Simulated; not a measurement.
# O4Cl2Cd2Bi2, PBE: a self-consistent calculation at fixed positions

Program: an electronic-structure code (development build), plane waves with its own PAW datasets. The cell matches entry 2012362 of the Crystallography Open Database, at 0.977 times its volume per atom. It carries a charge of -1 e.

## Input

Lengths are in Å, energies in eV and positions fractional. Keys for the starting density, mixing and convergence are left out.

```yaml
crystal:
  lattice:
    - [7.528862, 0.0, 0.0]
    - [0.0, 4.107545, 0.0]
    - [-1.201653, 0.0, 5.891023]
  atoms:
    - { symbol: O, position: [0.864, 0.25, 0.513], spin: 0.1 }
    - { symbol: O, position: [0.136, 0.75, 0.487], spin: 0.1 }
    - { symbol: O, position: [0.4, 0.25, 0.555], spin: 0.1 }
    - { symbol: O, position: [0.6, 0.75, 0.445], spin: 0.1 }
    - { symbol: Cl, position: [0.8182, 0.75, 0.036], spin: 0.1 }
    - { symbol: Cl, position: [0.1818, 0.25, 0.964], spin: 0.1 }
    - { symbol: Cd, position: [0.9092, 0.75, 0.6637], spin: 0.1 }
    - { symbol: Cd, position: [0.0908, 0.25, 0.3363], spin: 0.1 }
    - { symbol: Bi, position: [0.5954, 0.25, 0.3101], spin: 0.1 }
    - { symbol: Bi, position: [0.4046, 0.75, 0.6899], spin: 0.1 }
kpoints:
  mp_grid: { grid: [3, 5, 3], shift: [0.5, 0.0, 0.5] }
magnetization:
  spin_polarized: true
scf:
  occupations: { method: fermi_dirac, width: 0.0233 }
hamiltonian:
  pseudopotentials: { kind: paw }
  xc: pbe
basis:
  ecutwfc: 420
total_charge: -1.0
```

## Result

- Free energy: -45720.9509 eV per cell, -4572.0951 eV per atom (its zero depends on the PAW datasets)
- Energy extrapolated to zero smearing: -45720.9470 eV per cell
- Valence electrons: 109
- k-points at the start of the run: 15
- Spin: collinear, with every site's spin moment under 0.01 μB

Electrons near each atom are the smooth valence density's integral over a sphere (radii in Å: O 0.95, Cl 1.28, Cd 1.40, Bi 1.40). The spheres may overlap, only waves up to 11 Å⁻¹ are summed, and the values aren't ionic charges.

| Atom | Electrons |
|---|---|
| O 1 | 5.69 |
| O 2 | 5.69 |
| O 3 | 5.71 |
| O 4 | 5.71 |
| Cl 5 | 6.27 |
| Cl 6 | 6.27 |
| Cd 7 | 18.84 |
| Cd 8 | 18.84 |
| Bi 9 | 12.90 |
| Bi 10 | 12.90 |

Long-wave Fourier components of the smooth valence density, as the integral over the cell of the density times exp(-iG·r), in electrons:

| h k l | d, Å | Re | Im |
|---|---|---|---|
| 1 0 0 | 7.377 | 12.9 | 0.00 |
| 0 0 1 | 5.891 | -37.6 | 0.00 |
| 1 0 -1 | 5.130 | -2.27 | 0.00 |
| 1 0 1 | 4.211 | -3.03 | 0.00 |
| 2 0 0 | 3.688 | 15.4 | 0.00 |
| 1 1 0 | 3.589 | -12.0 | 0.00 |
| 1 -1 0 | 3.589 | 12.0 | 0.00 |
| 2 0 -1 | 3.452 | 25.4 | 0.00 |
| 0 1 1 | 3.369 | -35.2 | 0.00 |
| 0 1 -1 | 3.369 | 35.2 | 0.00 |
| 1 1 -1 | 3.207 | 4.29 | 0.00 |
| 1 -1 -1 | 3.207 | -4.29 | 0.00 |
| 1 0 -2 | 2.946 | -5.67 | 0.00 |
| 0 0 2 | 2.946 | -1.82 | 0.00 |

This state isn't known to be the ground state.
